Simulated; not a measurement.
# SrAu2, r2SCAN: a self-consistent calculation at fixed positions

Program: an electronic-structure code (development build), plane waves with its own PAW datasets. The cell is a known structure type with other elements put in, at an estimated volume. It was generated, and needn't be a real material.

## Input

Lengths are in Å, energies in eV and positions fractional. Keys for the starting density, mixing and convergence are left out.

```yaml
crystal:
  lattice:
    - [0.0, 3.840741, 0.0]
    - [3.840741, 0.0, 0.0]
    - [1.920371, 1.920371, -4.655617]
  atoms:
    - { symbol: Sr, position: [0.0, 0.0, 0.0] }
    - { symbol: Au, position: [0.333, 0.333, 0.334] }
    - { symbol: Au, position: [0.667, 0.667, 0.666] }
kpoints:
  mp_grid: { grid: [5, 5, 4], shift: [0.0, 0.0, 0.5] }
magnetization:
  spin_polarized: false
scf:
  occupations: { method: fermi_dirac }
  lower_state_search: "off"
hamiltonian:
  pseudopotentials: { kind: paw }
  xc: r2scan
basis:
  ecutwfc: 500
```

## Result

- Free energy: -29884.0362 eV per cell, -9961.3454 eV per atom (its zero depends on the PAW datasets)
- Energy extrapolated to zero smearing: -29884.0246 eV per cell
- Valence electrons: 48
- k-points at the start of the run: 30
- Spin: not polarised

Electrons near each atom are the smooth valence density's integral over a sphere (radii in Å: Sr 1.40, Au 1.40). The spheres may overlap, only waves up to 11 Å⁻¹ are summed, and the values aren't ionic charges.

| Atom | Electrons |
|---|---|
| Sr 1 | 8.15 |
| Au 2 | 17.86 |
| Au 3 | 17.86 |

Long-wave Fourier components of the smooth valence density, as the integral over the cell of the density times exp(-iG·r), in electrons:

| h k l | d, Å | Re | Im |
|---|---|---|---|
| 0 0 1 | 4.656 | -8.65 | 0.00 |
| 0 1 0 | 3.550 | -7.84 | 0.00 |
| 0 1 1 | 3.550 | -7.85 | 0.00 |
| 1 0 0 | 3.550 | -7.84 | 0.00 |
| 1 0 1 | 3.550 | -7.85 | 0.00 |
| 1 -1 0 | 2.716 | 25.5 | 0.00 |
| 1 1 1 | 2.716 | 25.5 | 0.00 |
| 0 1 2 | 2.414 | 22.0 | 0.00 |
| 0 1 -1 | 2.414 | 22.0 | 0.00 |
| 1 0 2 | 2.414 | 22.0 | 0.00 |
| 1 0 -1 | 2.414 | 22.0 | 0.00 |
| 1 1 0 | 2.346 | -5.74 | 0.00 |
| 1 1 2 | 2.346 | -5.74 | 0.00 |
| 1 -1 1 | 2.346 | -5.74 | 0.00 |

This state isn't known to be the ground state.
